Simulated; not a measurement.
# Cd2Te, r2SCAN with spin-orbit coupling: a self-consistent calculation at fixed positions

Program: an electronic-structure code (development build), plane waves with its own PAW datasets. The cell is a known structure type with other elements put in, at an estimated volume. It was generated, and needn't be a real material.

## Input

Lengths are in Å, energies in eV and positions fractional. Keys for the starting density, mixing and convergence are left out.

```yaml
crystal:
  lattice:
    - [5.065294, 0.0, 0.0]
    - [-2.532647, 4.386677, 0.0]
    - [0.0, 0.0, 3.46023]
  atoms:
    - { symbol: Cd, position: [0.3333, 0.6667, 0.43] }
    - { symbol: Cd, position: [0.6667, 0.3333, 0.57] }
    - { symbol: Te, position: [0.0, 0.0, 0.0] }
kpoints:
  mp_grid: { grid: [4, 4, 5], shift: [0.0, 0.0, 0.0] }
magnetization:
  noncollinear: true
  spin_orbit: true
scf:
  occupations: { method: fermi_dirac }
hamiltonian:
  pseudopotentials: { kind: paw_fr }
  xc: r2scan
basis:
  ecutwfc: 500
```

## Result

- Free energy: -23503.1900 eV per cell, -7834.3967 eV per atom (its zero depends on the PAW datasets)
- Energy extrapolated to zero smearing: -23503.1613 eV per cell
- Valence electrons: 56
- k-points at the start of the run: 27
- Spin: spinor wavefunctions, with every site's spin moment under 0.01 μB

Electrons near each atom are the smooth valence density's integral over a sphere (radii in Å: Cd 1.40, Te 1.40). The spheres may overlap, only waves up to 11 Å⁻¹ are summed, and the values aren't ionic charges.

| Atom | Electrons |
|---|---|
| Cd 1 | 18.67 |
| Cd 2 | 18.67 |
| Te 3 | 13.99 |

Long-wave Fourier components of the smooth valence density, as its integral over the cell times exp(-iG·r), in electrons:

| h k l | d, Å | Re | Im |
|---|---|---|---|
| 0 1 0 | 4.387 | -4.15 | 0.00 |
| 1 0 0 | 4.387 | -4.15 | 0.00 |
| 1 -1 0 | 4.387 | -4.17 | 0.00 |
| 0 0 1 | 3.460 | -16.1 | 0.00 |
| 0 1 1 | 2.717 | 29.1 | 0.00 |
| 0 1 -1 | 2.717 | 10.6 | 0.00 |
| 1 0 1 | 2.717 | 10.6 | 0.00 |
| 1 0 -1 | 2.717 | 29.1 | 0.00 |
| 1 -1 1 | 2.717 | 29.1 | 0.00 |
| 1 -1 -1 | 2.717 | 10.6 | 0.00 |
| 1 1 0 | 2.533 | 31.5 | 0.00 |
| 1 -2 0 | 2.533 | 31.5 | 0.00 |
| 2 -1 0 | 2.533 | 31.5 | 0.00 |
| 0 2 0 | 2.193 | -3.57 | 0.00 |

This state isn't known to be the ground state.
